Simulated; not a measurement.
# Na10Re2O12F, a composed functional: a self-consistent calculation at fixed positions

Program: an electronic-structure code (development build), plane waves with its own PAW datasets. The cell is a crystal's, with a point defect. It was generated, and needn't be a real material. It carries a charge of -1 e.

## Input

Lengths are in Å, energies in eV and positions fractional. Keys for the starting density, mixing and convergence are left out.

```yaml
crystal:
  lattice:
    - [3.706166, 0.16361, 5.567798]
    - [2.831357, -4.260972, -0.111976]
    - [5.043923, 4.264136, -5.537773]
  atoms:
    - { symbol: Na, position: [0.345226, 0.988803, 0.326488] }
    - { symbol: Na, position: [0.842795, 0.498922, 0.840791] }
    - { symbol: Na, position: [0.173919, 0.490571, 0.180918] }
    - { symbol: Na, position: [0.673884, 0.997436, 0.68293] }
    - { symbol: Na, position: [0.167542, 0.999672, 0.660529] }
    - { symbol: Na, position: [0.660288, 0.521419, 0.172025] }
    - { symbol: Na, position: [0.318938, 0.4873, 0.829342] }
    - { symbol: Na, position: [0.839431, 0.973774, 0.334873] }
    - { symbol: Na, position: [0.003858, 0.520621, 0.507417] }
    - { symbol: Na, position: [0.497265, 0.016694, 0.99228] }
    - { symbol: Re, position: [0.995963, 0.00693, 0.00915] }
    - { symbol: Re, position: [0.497298, 0.48738, 0.494208] }
    - { symbol: O, position: [0.230781, 0.720602, 0.4419] }
    - { symbol: O, position: [0.733285, 0.21368, 0.926456] }
    - { symbol: O, position: [0.144521, 0.204944, 0.930632] }
    - { symbol: O, position: [0.64556, 0.705492, 0.430914] }
    - { symbol: O, position: [0.274956, 0.779567, 0.067655] }
    - { symbol: O, position: [0.794512, 0.271798, 0.561639] }
    - { symbol: O, position: [0.341064, 0.312288, 0.5678] }
    - { symbol: O, position: [0.86773, 0.78228, 0.063797] }
    - { symbol: O, position: [0.50112, 0.325142, 0.30355] }
    - { symbol: O, position: [0.995982, 0.791721, 0.804844] }
    - { symbol: O, position: [0.978213, 0.221577, 0.195897] }
    - { symbol: O, position: [0.493955, 0.705366, 0.699248] }
    - { symbol: F, position: [0.730355, 0.515555, 0.386353] }
kpoints:
  mp_grid: { grid: [3, 4, 2], shift: [0.0, 0.5, 0.0] }
magnetization:
  spin_polarized: false
scf:
  occupations: { method: fermi_dirac }
  lower_state_search: "off"
hamiltonian:
  pseudopotentials: { kind: paw }
  xc: { exchange: r2scan, correlation: pbesol }
total_charge: -1
basis:
  ecutwfc: 500
```

## Result

- Free energy: -44329.3844 eV per cell, -1773.1754 eV per atom (its zero depends on the PAW datasets)
- Energy extrapolated to zero smearing: -44329.2147 eV per cell
- Valence electrons: 200
- k-points at the start of the run: 12
- Spin: not polarised

Electrons near each atom are the smooth valence density's integral over a sphere (radii in Å: Na 1.40, Re 1.40, O 0.95, F 0.96). The spheres may overlap, only waves up to 11 Å⁻¹ are summed, and the values aren't ionic charges.

| Atom | Electrons |
|---|---|
| Na 1 | 8.68 |
| Na 2 | 8.89 |
| Na 3 | 8.77 |
| Na 4 | 8.72 |
| Na 5 | 8.49 |
| Na 6 | 9.03 |
| Na 7 | 8.48 |
| Na 8 | 8.45 |
| Na 9 | 8.84 |
| Na 10 | 8.45 |
| Re 11 | 15.38 |
| Re 12 | 15.57 |
| O 13 | 5.87 |
| O 14 | 5.88 |
| O 15 | 5.85 |
| O 16 | 7.15 |
| O 17 | 5.81 |
| O 18 | 5.80 |
| O 19 | 5.89 |
| O 20 | 5.93 |
| O 21 | 5.94 |
| O 22 | 5.79 |
| O 23 | 5.83 |
| O 24 | 5.76 |
| F 25 | 7.94 |

Long-wave Fourier components of the smooth valence density, as the integral over the cell of the density times exp(-iG·r), in electrons:

| h k l | d, Å | Re | Im |
|---|---|---|---|
| 0 0 1 | 8.446 | -5.14 | -4.56 |
| 1 0 0 | 6.334 | 1.40 | 5.41 |
| 1 0 -1 | 5.590 | 22.2 | -5.09 |
| 0 1 0 | 4.929 | -8.30 | 1.70 |
| 1 0 1 | 4.668 | 25.8 | -0.45 |
| 1 1 0 | 4.495 | 19.2 | -3.19 |
| 0 1 -1 | 4.299 | 22.8 | -8.31 |
| 1 1 -1 | 4.245 | 3.51 | 5.39 |
| 0 0 2 | 4.223 | 15.8 | 7.36 |
| 0 1 1 | 4.216 | 22.7 | 3.44 |
| 1 0 -2 | 3.860 | 10.4 | 3.53 |
| 1 1 1 | 3.739 | -8.03 | 0.43 |
| 1 -1 0 | 3.478 | 10.3 | -3.43 |
| 1 1 -2 | 3.342 | 7.62 | 1.46 |

This state isn't known to be the ground state.
